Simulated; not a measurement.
# Ti6C4Al2, PBE: a self-consistent calculation at fixed positions

Program: an electronic-structure code (development build), plane waves with its own PAW datasets. The cell matches entry 7221324 of the Crystallography Open Database, at 0.980 times its volume per atom.

## Input

Lengths are in Å, energies in eV and positions fractional. Keys for the starting density, mixing and convergence are left out.

```yaml
crystal:
  lattice:
    - [1.52565, 2.642503, 0.0]
    - [-1.52565, 2.642503, 0.0]
    - [0.0, 0.0, 18.60379]
  atoms:
    - { symbol: Ti, position: [0.0, 0.0, 0.0] }
    - { symbol: Ti, position: [0.0, 0.0, 0.5] }
    - { symbol: C, position: [0.3333, 0.3334, 0.5701] }
    - { symbol: C, position: [0.6666, 0.6667, 0.0701] }
    - { symbol: C, position: [0.3333, 0.3334, 0.9299] }
    - { symbol: C, position: [0.6667, 0.6667, 0.4299] }
    - { symbol: Ti, position: [0.3333, 0.3334, 0.129] }
    - { symbol: Ti, position: [0.6666, 0.6667, 0.629] }
    - { symbol: Ti, position: [0.3333, 0.3334, 0.371] }
    - { symbol: Ti, position: [0.6667, 0.6667, 0.871] }
    - { symbol: Al, position: [0.0, 0.0, 0.25] }
    - { symbol: Al, position: [0.0, 0.0, 0.75] }
kpoints:
  mp_grid: { grid: [7, 7, 1], shift: [0.0, 0.0, 0.5] }
magnetization:
  spin_polarized: false
scf:
  occupations: { method: fermi_dirac }
  lower_state_search: "off"
hamiltonian:
  pseudopotentials: { kind: paw }
  xc: pbe
basis:
  ecutwfc: 420
```

## Result

- Free energy: -17086.1490 eV per cell, -1423.8458 eV per atom (its zero depends on the PAW datasets)
- Energy extrapolated to zero smearing: -17086.0859 eV per cell
- Valence electrons: 94
- k-points at the start of the run: 16
- Spin: not polarised

Electrons near each atom are the smooth valence density's integral over a sphere (radii in Å: Ti 1.40, C 1.06, Al 1.40). The spheres may overlap, only waves up to 11 Å⁻¹ are summed, and the values aren't ionic charges.

| Atom | Electrons |
|---|---|
| Ti 1 | 11.48 |
| Ti 2 | 11.48 |
| C 3 | 4.00 |
| C 4 | 4.00 |
| C 5 | 4.00 |
| C 6 | 4.00 |
| Ti 7 | 11.37 |
| Ti 8 | 11.37 |
| Ti 9 | 11.37 |
| Ti 10 | 11.37 |
| Al 11 | 2.12 |
| Al 12 | 2.12 |

Long-wave Fourier components of the smooth valence density, as its integral over the cell times exp(-iG·r), in electrons:

| h k l | d, Å | Re | Im |
|---|---|---|---|
| 0 0 2 | 9.302 | 24.8 | 0.00 |
| 0 0 4 | 4.651 | -18.3 | 0.00 |
| 0 0 6 | 3.101 | 9.42 | 0.00 |
| 0 1 0 | 2.643 | -3.58 | 0.01 |
| 1 0 0 | 2.643 | -3.58 | 0.00 |
| 1 1 0 | 2.643 | -3.58 | 0.00 |
| 0 1 1 | 2.616 | -13.2 | 0.00 |
| 0 1 -1 | 2.616 | 13.2 | 0.00 |
| 1 0 1 | 2.616 | -13.2 | 0.00 |
| 1 0 -1 | 2.616 | 13.2 | 0.00 |
| 1 1 1 | 2.616 | 13.2 | 0.00 |
| 1 1 -1 | 2.616 | -13.2 | 0.00 |
| 0 1 2 | 2.542 | 10.3 | 0.00 |
| 0 1 -2 | 2.542 | 10.3 | 0.00 |

This state isn't known to be the ground state.
